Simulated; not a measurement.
# MgAu3, PBE: a self-consistent calculation at fixed positions

Program: an electronic-structure code (development build), plane waves with its own PAW datasets. The cell is a known structure type with other elements put in, then strained and with its atoms displaced. It was generated, and needn't be a real material.

## Input

Lengths are in Å, energies in eV and positions fractional. Keys for the starting density, mixing and convergence are left out.

```yaml
crystal:
  lattice:
    - [4.117492, 0.079728, 0.061409]
    - [0.079728, 4.187293, -0.115376]
    - [0.058877, -0.110619, 4.047611]
  atoms:
    - { symbol: Mg, position: [0.03784, 0.016346, 0.992767] }
    - { symbol: Au, position: [0.51486, 0.519501, 0.968161] }
    - { symbol: Au, position: [0.984744, 0.456614, 0.492575] }
    - { symbol: Au, position: [0.480935, 0.980526, 0.475062] }
kpoints:
  mp_grid: { grid: [5, 4, 5], shift: [0.5, 0.5, 0.5] }
magnetization:
  spin_polarized: false
scf:
  occupations: { method: fermi_dirac }
  lower_state_search: "off"
hamiltonian:
  pseudopotentials: { kind: paw }
  xc: pbe
basis:
  ecutwfc: 420
```

## Result

- Free energy: -41373.0855 eV per cell, -10343.2714 eV per atom (its zero depends on the PAW datasets)
- Energy extrapolated to zero smearing: -41373.0610 eV per cell
- Valence electrons: 67
- k-points at the start of the run: 50
- Spin: not polarised

Electrons near each atom are the smooth valence density's integral over a sphere (radii in Å: Mg 1.40, Au 1.40). The spheres may overlap, only waves up to 11 Å⁻¹ are summed, and the values aren't ionic charges.

| Atom | Electrons |
|---|---|
| Mg 1 | 9.09 |
| Au 2 | 17.90 |
| Au 3 | 17.91 |
| Au 4 | 17.90 |

Long-wave Fourier components of the smooth valence density, as its integral over the cell times exp(-iG·r), in electrons:

| h k l | d, Å | Re | Im |
|---|---|---|---|
| 0 1 0 | 4.180 | -6.07 | -1.21 |
| 1 0 0 | 4.114 | -6.63 | -0.92 |
| 0 0 1 | 4.042 | -6.53 | 0.29 |
| 1 1 0 | 2.992 | -4.17 | -11.9 |
| 0 1 -1 | 2.990 | -4.37 | 5.70 |
| 1 0 1 | 2.929 | -4.86 | -1.06 |
| 1 -1 0 | 2.876 | -4.23 | 1.41 |
| 1 0 -1 | 2.839 | -4.04 | 0.33 |
| 0 1 1 | 2.828 | -4.33 | -0.81 |
| 1 1 -1 | 2.425 | 32.5 | -2.42 |
| 1 -1 1 | 2.413 | 33.7 | 1.75 |
| 1 1 1 | 2.385 | 31.9 | 5.23 |
| 1 -1 -1 | 2.279 | 31.4 | -5.84 |
| 0 2 0 | 2.090 | 26.9 | 2.72 |

This state isn't known to be the ground state.
